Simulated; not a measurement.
# GeSrLi2S4, r2SCAN: a self-consistent calculation at fixed positions

Program: an electronic-structure code (development build), plane waves with its own PAW datasets. The cell is a known structure type with other elements put in, then strained and with its atoms displaced. It was generated, and needn't be a real material.

## Input

Lengths are in Å, energies in eV and positions fractional. Keys for the starting density, mixing and convergence are left out.

```yaml
crystal:
  lattice:
    - [-3.239198, 3.255933, 3.830359]
    - [3.234446, -3.235425, 3.809116]
    - [3.234917, 3.231145, -3.813112]
  atoms:
    - { symbol: Ge, position: [0.011633, 0.002863, 0.012561] }
    - { symbol: Sr, position: [0.525889, 0.520109, 0.028806] }
    - { symbol: Li, position: [0.257746, 0.796504, 0.540479] }
    - { symbol: Li, position: [0.770258, 0.274889, 0.504726] }
    - { symbol: S, position: [0.034821, 0.056043, 0.39] }
    - { symbol: S, position: [0.002948, 0.337553, 0.000745] }
    - { symbol: S, position: [0.682108, 0.640099, 0.579167] }
    - { symbol: S, position: [0.374587, 0.946867, 0.976106] }
kpoints:
  mp_grid: { grid: [4, 4, 4], shift: [0.0, 0.0, 0.0] }
magnetization:
  spin_polarized: false
scf:
  occupations: { method: tetrahedron }
  lower_state_search: "off"
hamiltonian:
  pseudopotentials: { kind: paw }
  xc: r2scan
basis:
  ecutwfc: 500
```

## Result

- Free energy: -11901.8047 eV per cell, -1487.7256 eV per atom (its zero depends on the PAW datasets)
- Valence electrons: 54
- k-points at the start of the run: 36
- Spin: not polarised

Electrons near each atom are the smooth valence density's integral over a sphere (radii in Å: Ge 1.40, Sr 1.40, Li 1.40, S 1.32). The spheres may overlap, only waves up to 11 Å⁻¹ are summed, and the values aren't ionic charges.

| Atom | Electrons |
|---|---|
| Ge 1 | 13.71 |
| Sr 2 | 8.02 |
| Li 3 | 2.99 |
| Li 4 | 2.99 |
| S 5 | 5.56 |
| S 6 | 5.60 |
| S 7 | 5.47 |
| S 8 | 5.46 |

Long-wave Fourier components of the smooth valence density, as its integral over the cell times exp(-iG·r), in electrons:

| h k l | d, Å | Re | Im |
|---|---|---|---|
| 1 0 0 | 4.958 | 8.84 | 0.11 |
| 1 0 -1 | 4.940 | 5.69 | -2.09 |
| 0 1 0 | 4.934 | 8.34 | 0.17 |
| 0 1 -1 | 4.932 | 9.02 | -0.53 |
| 1 -1 0 | 4.584 | 16.1 | -0.20 |
| 0 0 1 | 4.578 | 15.1 | -1.54 |
| 1 1 -1 | 3.820 | 7.08 | 0.92 |
| 1 -1 1 | 3.244 | 10.3 | -1.67 |
| 1 -1 -1 | 3.235 | 8.49 | 4.66 |
| 2 0 -1 | 2.941 | 20.1 | 6.01 |
| 1 1 0 | 2.937 | 15.8 | -11.6 |
| 1 1 -2 | 2.929 | 14.7 | -7.85 |
| 0 2 -1 | 2.928 | 17.2 | 7.50 |
| 2 -1 0 | 2.717 | 5.95 | 5.70 |

This state isn't known to be the ground state.
